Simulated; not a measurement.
# Mg2K2Tl2, a composed functional: a self-consistent calculation at fixed positions

Program: an electronic-structure code (development build), plane waves with its own PAW datasets. The cell is a known structure type with other elements put in, then strained and with its atoms displaced. It was generated, and needn't be a real material.

## Input

Lengths are in Å, energies in eV and positions fractional. Keys for the starting density, mixing and convergence are left out.

```yaml
crystal:
  lattice:
    - [4.939414, -0.032545, 0.029994]
    - [-0.032545, 4.897531, -0.02836]
    - [0.051124, -0.04834, 8.259917]
  atoms:
    - { symbol: Mg, position: [0.966201, 0.030848, 0.010191] }
    - { symbol: Mg, position: [0.545973, 0.507926, 0.991549] }
    - { symbol: K, position: [0.466586, 0.991729, 0.600633] }
    - { symbol: K, position: [0.028508, 0.488998, 0.349289] }
    - { symbol: Tl, position: [0.503136, 0.029689, 0.205155] }
    - { symbol: Tl, position: [0.117833, 0.427162, 0.774077] }
kpoints:
  mp_grid: { grid: [2, 2, 1], shift: [0, 0, 0] }
magnetization:
  spin_polarized: false
scf:
  occupations: { method: cold, width: 0.1182 }
hamiltonian:
  pseudopotentials: { kind: paw }
  xc:
    exchange: pbe
    correlation: pbe
    exx: [{ coeff: 0.259, omega: 1.007 }, { coeff: 0.111 }]
basis:
  ecutwfc: 420
```

## Result

The hybrid ran on the mesh above. Its free energy and density were then corrected to a 4×4×2 mesh, by adding the change that a PBE run showed between the two meshes.

- Free energy: -29817.0274 eV per cell, -4969.5046 eV per atom (its zero depends on the PAW datasets)
- Valence electrons: 64
- k-points at the start of the run: 4
- Spin: not polarised

Electrons near each atom are the smooth valence density's integral over a sphere (radii in Å: Mg 1.40, K 1.40, Tl 1.40). The spheres may overlap, only waves up to 11 Å⁻¹ are summed, and the values aren't ionic charges.

| Atom | Electrons |
|---|---|
| Mg 1 | 8.87 |
| Mg 2 | 8.84 |
| K 3 | 7.87 |
| K 4 | 7.85 |
| Tl 5 | 11.37 |
| Tl 6 | 11.34 |

Long-wave Fourier components of the smooth valence density, as its integral over the cell times exp(-iG·r), in electrons:

| h k l | d, Å | Re | Im |
|---|---|---|---|
| 0 0 1 | 8.259 | 12.6 | -1.55 |
| 1 0 0 | 4.939 | -2.43 | -5.07 |
| 0 1 0 | 4.897 | 0.72 | -7.75 |
| 1 0 1 | 4.262 | 6.17 | 10.8 |
| 0 1 -1 | 4.234 | -2.02 | 6.77 |
| 1 0 -1 | 4.216 | -6.19 | -1.01 |
| 0 1 1 | 4.191 | 1.41 | -11.1 |
| 0 0 2 | 4.130 | -0.74 | -2.40 |
| 1 -1 0 | 3.500 | -7.73 | 7.88 |
| 1 1 0 | 3.455 | -11.8 | 0.64 |
| 1 -1 1 | 3.243 | 12.3 | 7.23 |
| 1 -1 -1 | 3.204 | 24.7 | -3.59 |
| 1 1 1 | 3.188 | 19.1 | 0.35 |
| 1 0 2 | 3.187 | -0.61 | 21.9 |

This state isn't known to be the ground state.
